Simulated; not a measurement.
# NaCd4Ga3, PBE: a self-consistent calculation at fixed positions

Program: an electronic-structure code (development build), plane waves with its own PAW datasets. The cell is a known structure type with other elements put in, then strained and with its atoms displaced. It was generated, and needn't be a real material.

## Input

Lengths are in Å, energies in eV and positions fractional. Keys for the starting density, mixing and convergence are left out.

```yaml
crystal:
  lattice:
    - [4.34983, -0.080263, 0.050761]
    - [-0.080263, 4.275653, -0.024941]
    - [0.121708, -0.059801, 10.57034]
  atoms:
    - { symbol: Na, position: [0.989341, 0.99474, 0.498958] }
    - { symbol: Cd, position: [0.013816, 0.509897, 0.164046] }
    - { symbol: Cd, position: [0.480325, 0.010864, 0.164304] }
    - { symbol: Cd, position: [0.996205, 0.488568, 0.839796] }
    - { symbol: Cd, position: [0.488117, 0.013193, 0.837985] }
    - { symbol: Ga, position: [0.49671, 0.50233, 0.304982] }
    - { symbol: Ga, position: [0.505306, 0.500445, 0.698537] }
    - { symbol: Ga, position: [0.985888, 0.00135, 0.001609] }
kpoints:
  mp_grid: { grid: [4, 4, 2], shift: [0.0, 0.0, 0.5] }
magnetization:
  spin_polarized: false
scf:
  occupations: { method: fermi_dirac }
  lower_state_search: "off"
hamiltonian:
  pseudopotentials: { kind: paw }
  xc: pbe
basis:
  ecutwfc: 420
```

## Result

- Free energy: -45851.9451 eV per cell, -5731.4931 eV per atom (its zero depends on the PAW datasets)
- Energy extrapolated to zero smearing: -45851.9005 eV per cell
- Valence electrons: 128
- k-points at the start of the run: 16
- Spin: not polarised

Electrons near each atom are the smooth valence density's integral over a sphere (radii in Å: Na 1.40, Cd 1.40, Ga 1.40). The spheres may overlap, only waves up to 11 Å⁻¹ are summed, and the values aren't ionic charges.

| Atom | Electrons |
|---|---|
| Na 1 | 8.12 |
| Cd 2 | 18.88 |
| Cd 3 | 18.88 |
| Cd 4 | 18.88 |
| Cd 5 | 18.89 |
| Ga 6 | 11.99 |
| Ga 7 | 11.99 |
| Ga 8 | 12.11 |

Long-wave Fourier components of the smooth valence density, as its integral over the cell times exp(-iG·r), in electrons:

| h k l | d, Å | Re | Im |
|---|---|---|---|
| 0 0 1 | 10.568 | 35.8 | -0.48 |
| 0 0 2 | 5.284 | -30.2 | 0.88 |
| 1 0 0 | 4.347 | -3.21 | -2.65 |
| 0 1 0 | 4.273 | -3.25 | -2.25 |
| 1 0 1 | 4.053 | 7.50 | -2.06 |
| 1 0 -1 | 3.988 | 12.8 | -1.40 |
| 0 1 -1 | 3.977 | 7.62 | -1.57 |
| 0 1 1 | 3.947 | 11.8 | -1.87 |
| 0 0 3 | 3.523 | -39.5 | 0.71 |
| 1 0 2 | 3.395 | 30.2 | 2.66 |
| 0 1 -2 | 3.340 | 29.3 | 1.61 |
| 1 0 -2 | 3.320 | 33.2 | 3.29 |
| 0 1 2 | 3.305 | 32.8 | 0.48 |
| 1 -1 0 | 3.105 | -20.2 | -2.62 |

This state isn't known to be the ground state.
